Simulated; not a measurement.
# Li2S2Rb2, r2SCAN: a self-consistent calculation at fixed positions

Program: an electronic-structure code (development build), plane waves with its own PAW datasets. The cell is strained, with displaced atoms. It was generated, and needn't be a real material.

## Input

Lengths are in Å, energies in eV and positions fractional. Keys for the starting density, mixing and convergence are left out.

```yaml
crystal:
  lattice:
    - [4.429528, -0.000637, -0.002086]
    - [-0.000637, 4.419054, 0.000948]
    - [-0.003421, 0.001555, 7.258743]
  atoms:
    - { symbol: Li, position: [0.048818, 0.993463, 0.965177] }
    - { symbol: Li, position: [0.483987, 0.461512, 0.990129] }
    - { symbol: S, position: [0.885427, 0.565344, 0.180176] }
    - { symbol: S, position: [0.471749, 0.98886, 0.883301] }
    - { symbol: Rb, position: [0.997568, 0.589194, 0.657319] }
    - { symbol: Rb, position: [0.457607, 0.988962, 0.358388] }
kpoints:
  mp_grid: { grid: [4, 4, 3], shift: [0.0, 0.0, 0.5] }
magnetization:
  spin_polarized: false
scf:
  occupations: { method: fermi_dirac }
  lower_state_search: "off"
hamiltonian:
  pseudopotentials: { kind: paw }
  xc: r2scan
basis:
  ecutwfc: 500
```

## Result

- Free energy: -8784.5885 eV per cell, -1464.0981 eV per atom (its zero depends on the PAW datasets)
- Energy extrapolated to zero smearing: -8784.5885 eV per cell
- Valence electrons: 36
- k-points at the start of the run: 26
- Spin: not polarised

Electrons near each atom are the smooth valence density's integral over a sphere (radii in Å: Li 1.40, S 1.32, Rb 1.40). The spheres may overlap, only waves up to 11 Å⁻¹ are summed, and the values aren't ionic charges.

| Atom | Electrons |
|---|---|
| Li 1 | 3.24 |
| Li 2 | 3.06 |
| S 3 | 5.32 |
| S 4 | 5.46 |
| Rb 5 | 7.48 |
| Rb 6 | 7.50 |

Long-wave Fourier components of the smooth valence density, as the integral over the cell of the density times exp(-iG·r), in electrons:

| h k l | d, Å | Re | Im |
|---|---|---|---|
| 0 0 1 | 7.259 | 2.70 | -0.25 |
| 1 0 0 | 4.429 | -0.91 | -0.30 |
| 0 1 0 | 4.419 | 1.34 | 5.21 |
| 1 0 -1 | 3.783 | -3.14 | -3.01 |
| 1 0 1 | 3.780 | 0.39 | 4.13 |
| 0 1 1 | 3.775 | -0.40 | -3.18 |
| 0 1 -1 | 3.774 | 1.33 | 0.42 |
| 0 0 2 | 3.629 | -1.31 | 2.33 |
| 1 -1 0 | 3.129 | -8.55 | -7.23 |
| 1 1 0 | 3.128 | -9.95 | -0.68 |
| 1 -1 -1 | 2.874 | 5.97 | -0.31 |
| 1 1 -1 | 2.873 | 7.81 | -1.96 |
| 1 -1 1 | 2.872 | 5.03 | -0.39 |
| 1 1 1 | 2.872 | 2.03 | 0.06 |

This state isn't known to be the ground state.
